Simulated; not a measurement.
# Si4Bi4, r2SCAN: a self-consistent calculation at fixed positions

Program: an electronic-structure code (development build), plane waves with its own PAW datasets. The cell is a known structure type with other elements put in, at an estimated volume, with no exact symmetry. It was generated, and needn't be a real material.

## Input

Lengths are in Å, energies in eV and positions fractional. Keys for the starting density, mixing and convergence are left out.

```yaml
crystal:
  lattice:
    - [8.30604826, -0.0173095, 0.06089355]
    - [-0.00839421, 3.95011826, 0.0069884]
    - [0.04395988, 0.01040337, 6.01632319]
  atoms:
    - { symbol: Si, position: [0.033992, 0.329397, 0.588409] }
    - { symbol: Si, position: [0.440621, 0.745856, 0.099478] }
    - { symbol: Si, position: [0.506695, 0.269537, 0.857567] }
    - { symbol: Si, position: [0.975862, 0.770948, 0.417028] }
    - { symbol: Bi, position: [0.186264, 0.25506, 0.081449] }
    - { symbol: Bi, position: [0.321437, 0.79377, 0.634305] }
    - { symbol: Bi, position: [0.694581, 0.295905, 0.357332] }
    - { symbol: Bi, position: [0.810393, 0.788492, 0.875792] }
kpoints:
  mp_grid: { grid: [2, 5, 3], shift: [0.0, 0.0, 0.5] }
magnetization:
  spin_polarized: false
scf:
  occupations: { method: fermi_dirac }
  lower_state_search: "off"
hamiltonian:
  pseudopotentials: { kind: paw }
  xc: r2scan
basis:
  ecutwfc: 500
```

## Result

- Free energy: -52195.0316 eV per cell, -6524.3790 eV per atom (its zero depends on the PAW datasets)
- Energy extrapolated to zero smearing: -52194.9606 eV per cell
- Valence electrons: 76
- k-points at the start of the run: 16
- Spin: not polarised

Electrons near each atom are the smooth valence density's integral over a sphere (radii in Å: Si 1.40, Bi 1.40). The spheres may overlap, only waves up to 11 Å⁻¹ are summed, and the values aren't ionic charges.

| Atom | Electrons |
|---|---|
| Si 1 | 3.43 |
| Si 2 | 3.20 |
| Si 3 | 3.23 |
| Si 4 | 3.42 |
| Bi 5 | 12.78 |
| Bi 6 | 12.81 |
| Bi 7 | 12.71 |
| Bi 8 | 12.70 |

Long-wave Fourier components of the smooth valence density, as its integral over the cell times exp(-iG·r), in electrons:

| h k l | d, Å | Re | Im |
|---|---|---|---|
| 1 0 0 | 8.305 | -0.07 | -0.65 |
| 0 0 1 | 6.016 | 2.83 | 2.89 |
| 1 0 1 | 4.906 | 8.37 | -2.44 |
| 1 0 -1 | 4.838 | 1.76 | -1.64 |
| 2 0 0 | 4.153 | -21.8 | 2.12 |
| 0 1 0 | 3.950 | 0.99 | -0.01 |
| 1 -1 0 | 3.573 | 0.56 | -1.41 |
| 1 1 0 | 3.561 | -0.20 | -3.04 |
| 2 0 1 | 3.441 | -18.7 | -1.23 |
| 2 0 -1 | 3.394 | 13.2 | -1.61 |
| 0 1 1 | 3.307 | -18.3 | 2.89 |
| 0 1 -1 | 3.296 | 21.2 | -6.60 |
| 1 1 1 | 3.077 | -19.9 | 0.44 |
| 1 -1 1 | 3.076 | 19.2 | 5.54 |

This state isn't known to be the ground state.
